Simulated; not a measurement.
# P8K6, a composed functional: a self-consistent calculation at fixed positions

Program: an electronic-structure code (development build), plane waves with its own PAW datasets. The cell is a known structure type with other elements put in, then strained and with its atoms displaced. It was generated, and needn't be a real material.

## Input

Lengths are in Å, energies in eV and positions fractional. Keys for the starting density, mixing and convergence are left out.

```yaml
crystal:
  lattice:
    - [-4.343175, 4.491547, 4.470978]
    - [4.323025, -4.382173, 4.341455]
    - [4.327508, 4.366507, -4.361604]
  atoms:
    - { symbol: P, position: [0.214927, 0.213163, 0.172794] }
    - { symbol: P, position: [0.790567, 0.437888, 0.943415] }
    - { symbol: P, position: [0.524121, 0.986169, 0.294327] }
    - { symbol: P, position: [0.022301, 0.943692, 0.522722] }
    - { symbol: P, position: [0.334199, 0.536937, 0.004026] }
    - { symbol: P, position: [0.71234, 0.61561, 0.642473] }
    - { symbol: P, position: [0.001465, 0.349354, 0.484237] }
    - { symbol: P, position: [0.490963, 0.042183, 0.91748] }
    - { symbol: K, position: [0.236573, 0.598859, 0.360364] }
    - { symbol: K, position: [0.357389, 0.21285, 0.617769] }
    - { symbol: K, position: [0.779896, 0.838639, 0.12399] }
    - { symbol: K, position: [0.16462, 0.808402, 0.91717] }
    - { symbol: K, position: [0.602337, 0.357553, 0.260248] }
    - { symbol: K, position: [0.844179, 0.095381, 0.721388] }
kpoints:
  mp_grid: { grid: [3, 3, 3], shift: [0.0, 0.5, 0.5] }
magnetization:
  spin_polarized: false
scf:
  occupations: { method: methfessel_paxton, width: 0.0462 }
  lower_state_search: "off"
hamiltonian:
  pseudopotentials: { kind: paw }
  xc: { exchange: { b88: 0.9, pbe: 0.1 }, correlation: pbe }
basis:
  ecutwfc: 420
```

## Result

- Free energy: -15304.4708 eV per cell, -1093.1765 eV per atom (its zero depends on the PAW datasets)
- Energy extrapolated to zero smearing: -15304.4702 eV per cell
- Valence electrons: 94
- k-points at the start of the run: 14
- Spin: not polarised

Electrons near each atom are the smooth valence density's integral over a sphere (radii in Å: P 1.39, K 1.40). The spheres may overlap, only waves up to 11 Å⁻¹ are summed, and the values aren't ionic charges.

| Atom | Electrons |
|---|---|
| P 1 | 4.12 |
| P 2 | 4.06 |
| P 3 | 4.11 |
| P 4 | 4.22 |
| P 5 | 4.02 |
| P 6 | 4.07 |
| P 7 | 3.97 |
| P 8 | 4.14 |
| K 9 | 7.99 |
| K 10 | 8.10 |
| K 11 | 8.02 |
| K 12 | 8.11 |
| K 13 | 8.26 |
| K 14 | 8.04 |

Long-wave Fourier components of the smooth valence density, as its integral over the cell times exp(-iG·r), in electrons:

| h k l | d, Å | Re | Im |
|---|---|---|---|
| 1 0 0 | 6.325 | -1.65 | -1.50 |
| 1 -1 0 | 6.199 | 2.03 | -4.15 |
| 1 0 -1 | 6.187 | -1.11 | -4.76 |
| 0 0 1 | 6.177 | 1.27 | -3.15 |
| 0 1 -1 | 6.170 | -0.17 | 1.45 |
| 0 1 0 | 6.159 | 3.40 | -4.05 |
| 1 -1 1 | 4.428 | -0.70 | -3.33 |
| 1 1 -1 | 4.405 | -3.96 | -2.63 |
| 1 -1 -1 | 4.325 | -5.55 | -3.22 |
| 2 -1 0 | 3.635 | -0.48 | 15.6 |
| 2 0 -1 | 3.626 | 5.11 | -3.35 |
| 1 0 1 | 3.621 | -1.45 | 9.75 |
| 1 1 0 | 3.611 | 5.15 | 11.5 |
| 2 -1 -1 | 3.580 | -4.31 | 13.0 |

This state isn't known to be the ground state.
